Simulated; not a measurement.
# Bi2Ni4O8Li2, PBE +U: a self-consistent calculation at fixed positions

Program: an electronic-structure code (development build), plane waves with its own PAW datasets. The cell is a known structure type with other elements put in, at an estimated volume. It was generated, and needn't be a real material.

## Input

Lengths are in Å, energies in eV and positions fractional. Keys for the starting density, mixing and convergence are left out.

```yaml
crystal:
  lattice:
    - [6.79234051, 0.0, 0.0]
    - [0.0, 6.79234051, 0.0]
    - [0.0, 0.0, 4.28097646]
  atoms:
    - { symbol: Bi, position: [0.25, 0.25, 0.4956] }
    - { symbol: Bi, position: [0.75, 0.75, 0.5044] }
    - { symbol: Ni, position: [0.0, 0.0, 0.0], spin: 2.0 }
    - { symbol: Ni, position: [0.5, 0.0, 0.0], spin: 2.0 }
    - { symbol: Ni, position: [0.5, 0.5, 0.0], spin: 2.0 }
    - { symbol: Ni, position: [0.0, 0.5, 0.0], spin: -2.0 }
    - { symbol: O, position: [0.25, 0.9778, 0.235] }
    - { symbol: O, position: [0.5222, 0.25, 0.235] }
    - { symbol: O, position: [0.25, 0.5222, 0.235] }
    - { symbol: O, position: [0.9778, 0.25, 0.235] }
    - { symbol: O, position: [0.75, 0.0222, 0.765] }
    - { symbol: O, position: [0.0222, 0.75, 0.765] }
    - { symbol: O, position: [0.75, 0.4778, 0.765] }
    - { symbol: O, position: [0.4778, 0.75, 0.765] }
    - { symbol: Li, position: [0.75, 0.25, 0.5] }
    - { symbol: Li, position: [0.25, 0.75, 0.5] }
kpoints:
  mp_grid: { grid: [3, 3, 4], shift: [0.0, 0.0, 0.0] }
magnetization:
  spin_polarized: true
scf:
  occupations: { method: gaussian, width: 0.0678 }
hamiltonian:
  pseudopotentials: { kind: paw }
  xc: pbe
  hubbard:
    projectors: all-electron-ortho-atomic
    sites: [{ species: Ni, l: d, u_eff: 4.04 }]
total_charge: -1
basis:
  ecutwfc: 420
```

## Result

- Free energy: -53083.0818 eV per cell, -3317.6926 eV per atom (its zero depends on the PAW datasets)
- Energy extrapolated to zero smearing: -53083.0796 eV per cell
- Valence electrons: 157
- k-points at the start of the run: 14
- Spin: collinear
- Total spin moment of the cell: about 1.0 μB

Electrons near each atom are the smooth valence density's integral over a sphere (radii in Å: Bi 1.40, Ni 1.38, O 0.95, Li 1.40). The spheres may overlap, only waves up to 11 Å⁻¹ are summed, and the values aren't ionic charges. The spin moments are the program's own, from other spheres that don't overlap.

| Atom | Electrons | Spin moment, μB |
|---|---|---|
| Bi 1 | 13.01 | 0.00 |
| Bi 2 | 13.01 | 0.00 |
| Ni 3 | 17.88 | 0.04 |
| Ni 4 | 17.95 | 0.58 |
| Ni 5 | 17.88 | 0.04 |
| Ni 6 | 17.95 | 0.48 |
| O 7 | 5.69 | -0.03 |
| O 8 | 5.69 | -0.03 |
| O 9 | 5.69 | -0.03 |
| O 10 | 5.69 | -0.03 |
| O 11 | 5.69 | -0.03 |
| O 12 | 5.69 | -0.03 |
| O 13 | 5.69 | -0.03 |
| O 14 | 5.69 | -0.03 |
| Li 15 | 3.98 | 0.00 |
| Li 16 | 3.98 | 0.00 |

Long-wave Fourier components of the smooth valence density, as its integral over the cell times exp(-iG·r), in electrons:

| h k l | d, Å | Re | Im |
|---|---|---|---|
| 1 1 0 | 4.803 | -11.6 | 0.00 |
| 1 -1 0 | 4.803 | 11.4 | 0.00 |
| 0 0 1 | 4.281 | 40.2 | 0.00 |
| 0 1 1 | 3.622 | -17.3 | 0.00 |
| 0 1 -1 | 3.622 | 17.3 | 0.00 |
| 1 0 1 | 3.622 | -17.3 | 0.00 |
| 1 0 -1 | 3.622 | 17.3 | 0.00 |
| 0 2 0 | 3.396 | 34.5 | 0.00 |
| 2 0 0 | 3.396 | 34.5 | 0.00 |
| 1 1 1 | 3.196 | 13.0 | 0.00 |
| 1 1 -1 | 3.196 | 13.0 | 0.00 |
| 1 -1 1 | 3.196 | -13.3 | 0.00 |
| 1 -1 -1 | 3.196 | -13.3 | 0.00 |
| 0 2 1 | 2.661 | 68.3 | 0.00 |

This state isn't known to be the ground state.
